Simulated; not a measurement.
# Ti2Mn4N8, r2SCAN: a self-consistent calculation at fixed positions

Program: an electronic-structure code (development build), plane waves with its own PAW datasets. The cell is a known structure type with other elements put in, then strained and with its atoms displaced. It was generated, and needn't be a real material.

## Input

Lengths are in Å, energies in eV and positions fractional. Keys for the starting density, mixing and convergence are left out.

```yaml
crystal:
  lattice:
    - [-0.073583, 4.423954, 4.30611]
    - [4.345671, -0.070335, 4.302862]
    - [4.432001, 4.507037, -0.156666]
  atoms:
    - { symbol: Ti, position: [0.084823, 0.152698, 0.152485] }
    - { symbol: Ti, position: [0.875696, 0.883219, 0.886516] }
    - { symbol: Mn, position: [0.462367, 0.503533, 0.545012] }
    - { symbol: Mn, position: [0.984894, 0.519827, 0.508227] }
    - { symbol: Mn, position: [0.501187, 0.50817, 0.001853] }
    - { symbol: Mn, position: [0.495102, 0.96905, 0.481432] }
    - { symbol: "N", position: [0.225859, 0.276564, 0.307477] }
    - { symbol: "N", position: [0.288397, 0.722473, 0.766152] }
    - { symbol: "N", position: [0.286557, 0.254654, 0.691092] }
    - { symbol: "N", position: [0.711787, 0.348839, 0.749234] }
    - { symbol: "N", position: [0.700689, 0.290791, 0.245683] }
    - { symbol: "N", position: [0.778768, 0.740101, 0.69657] }
    - { symbol: "N", position: [0.27435, 0.673097, 0.292391] }
    - { symbol: "N", position: [0.735124, 0.745974, 0.280629] }
kpoints:
  mp_grid: { grid: [4, 4, 4], shift: [0.5, 0.0, 0.5] }
magnetization:
  spin_polarized: false
scf:
  occupations: { method: gaussian, width: 0.1369 }
  lower_state_search: "off"
hamiltonian:
  pseudopotentials: { kind: paw }
  xc: r2scan
basis:
  ecutwfc: 500
```

## Result

- Free energy: -23699.3642 eV per cell, -1692.8117 eV per atom (its zero depends on the PAW datasets)
- Energy extrapolated to zero smearing: -23699.2753 eV per cell
- Valence electrons: 124
- k-points at the start of the run: 32
- Spin: not polarised

Electrons near each atom are the smooth valence density's integral over a sphere (radii in Å: Ti 1.40, Mn 1.40, N 1.02). The spheres may overlap, only waves up to 11 Å⁻¹ are summed, and the values aren't ionic charges.

| Atom | Electrons |
|---|---|
| Ti 1 | 10.72 |
| Ti 2 | 10.70 |
| Mn 3 | 15.02 |
| Mn 4 | 15.40 |
| Mn 5 | 15.03 |
| Mn 6 | 14.80 |
| N 7 | 4.77 |
| N 8 | 4.85 |
| N 9 | 4.69 |
| N 10 | 4.85 |
| N 11 | 4.76 |
| N 12 | 4.79 |
| N 13 | 4.74 |
| N 14 | 4.80 |

Long-wave Fourier components of the smooth valence density, as its integral over the cell times exp(-iG·r), in electrons:

| h k l | d, Å | Re | Im |
|---|---|---|---|
| 0 0 1 | 5.248 | -18.6 | 0.93 |
| 1 0 0 | 5.119 | -14.4 | -0.31 |
| 0 1 0 | 5.111 | -21.0 | 4.02 |
| 1 1 1 | 5.004 | 18.0 | 4.13 |
| 1 0 1 | 4.499 | 1.42 | 2.04 |
| 0 1 1 | 4.423 | -2.35 | -8.04 |
| 1 1 0 | 4.379 | 0.89 | 0.38 |
| 0 1 -1 | 3.193 | 16.1 | 1.69 |
| 1 0 -1 | 3.170 | 12.7 | 8.13 |
| 1 1 2 | 3.157 | -15.3 | -1.58 |
| 1 -1 0 | 3.151 | 16.4 | 4.73 |
| 2 1 1 | 3.085 | -14.3 | -0.87 |
| 1 2 1 | 3.057 | -18.0 | 9.51 |
| 1 0 2 | 2.739 | -21.7 | 0.80 |

This state isn't known to be the ground state.
